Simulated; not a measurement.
# LiBC4N4, HSE06: a self-consistent calculation at fixed positions

Program: an electronic-structure code (development build), plane waves with its own PAW datasets. The cell matches entry 4308584 of the Crystallography Open Database, at 0.993 times its volume per atom.

## Input

Lengths are in Å, energies in eV and positions fractional. Keys for the starting density, mixing and convergence are left out.

```yaml
crystal:
  lattice:
    - [5.469448, 0.0, 0.0]
    - [0.0, 5.469448, 0.0]
    - [0.0, 0.0, 5.469448]
  atoms:
    - { symbol: Li, position: [0.5, 0.5, 0.5] }
    - { symbol: B, position: [0.0, 0.0, 0.0] }
    - { symbol: C, position: [0.83314, 0.16686, 0.16686] }
    - { symbol: C, position: [0.16686, 0.16686, 0.83314] }
    - { symbol: C, position: [0.16686, 0.83314, 0.16686] }
    - { symbol: C, position: [0.83314, 0.83314, 0.83314] }
    - { symbol: "N", position: [0.7129, 0.2871, 0.2871] }
    - { symbol: "N", position: [0.2871, 0.2871, 0.7129] }
    - { symbol: "N", position: [0.2871, 0.7129, 0.2871] }
    - { symbol: "N", position: [0.7129, 0.7129, 0.7129] }
kpoints:
  mp_grid: { grid: [2, 2, 2], shift: [0, 0, 0] }
magnetization:
  spin_polarized: false
scf:
  occupations: { method: fermi_dirac }
hamiltonian:
  pseudopotentials: { kind: paw }
  xc: hse06
basis:
  ecutwfc: 420
```

## Result

The hybrid ran on the mesh above. Its free energy and density were then corrected to a 4×4×4 mesh, by adding the change that a PBE run showed between the two meshes.

- Free energy: -2899.8516 eV per cell, -289.9852 eV per atom (its zero depends on the PAW datasets)
- Valence electrons: 42
- k-points at the start of the run: 4
- Spin: not polarised

Electrons near each atom are the smooth valence density's integral over a sphere (radii in Å: Li 1.40, B 1.15, C 1.06, N 1.02). The spheres may overlap, only waves up to 11 Å⁻¹ are summed, and the values aren't ionic charges.

| Atom | Electrons |
|---|---|
| Li 1 | 3.36 |
| B 2 | 4.00 |
| C 3 | 4.83 |
| C 4 | 4.83 |
| C 5 | 4.83 |
| C 6 | 4.83 |
| N 7 | 5.35 |
| N 8 | 5.35 |
| N 9 | 5.35 |
| N 10 | 5.35 |

Long-wave Fourier components of the smooth valence density, as its integral over the cell times exp(-iG·r), in electrons:

| h k l | d, Å | Re | Im |
|---|---|---|---|
| 0 0 1 | 5.469 | 2.21 | 0.00 |
| 0 1 0 | 5.469 | 2.21 | 0.00 |
| 1 0 0 | 5.469 | 2.21 | 0.00 |
| 0 1 1 | 3.868 | 7.55 | 0.00 |
| 0 1 -1 | 3.868 | 7.55 | 0.00 |
| 1 0 1 | 3.868 | 7.55 | 0.00 |
| 1 0 -1 | 3.868 | 7.55 | 0.00 |
| 1 1 0 | 3.868 | 7.55 | 0.00 |
| 1 -1 0 | 3.868 | 7.55 | 0.00 |
| 1 1 1 | 3.158 | 0.58 | -19.2 |
| 1 1 -1 | 3.158 | 0.58 | 19.2 |
| 1 -1 1 | 3.158 | 0.58 | 19.2 |
| 1 -1 -1 | 3.158 | 0.58 | -19.2 |
| 0 0 2 | 2.735 | -12.1 | 0.00 |

This state isn't known to be the ground state.
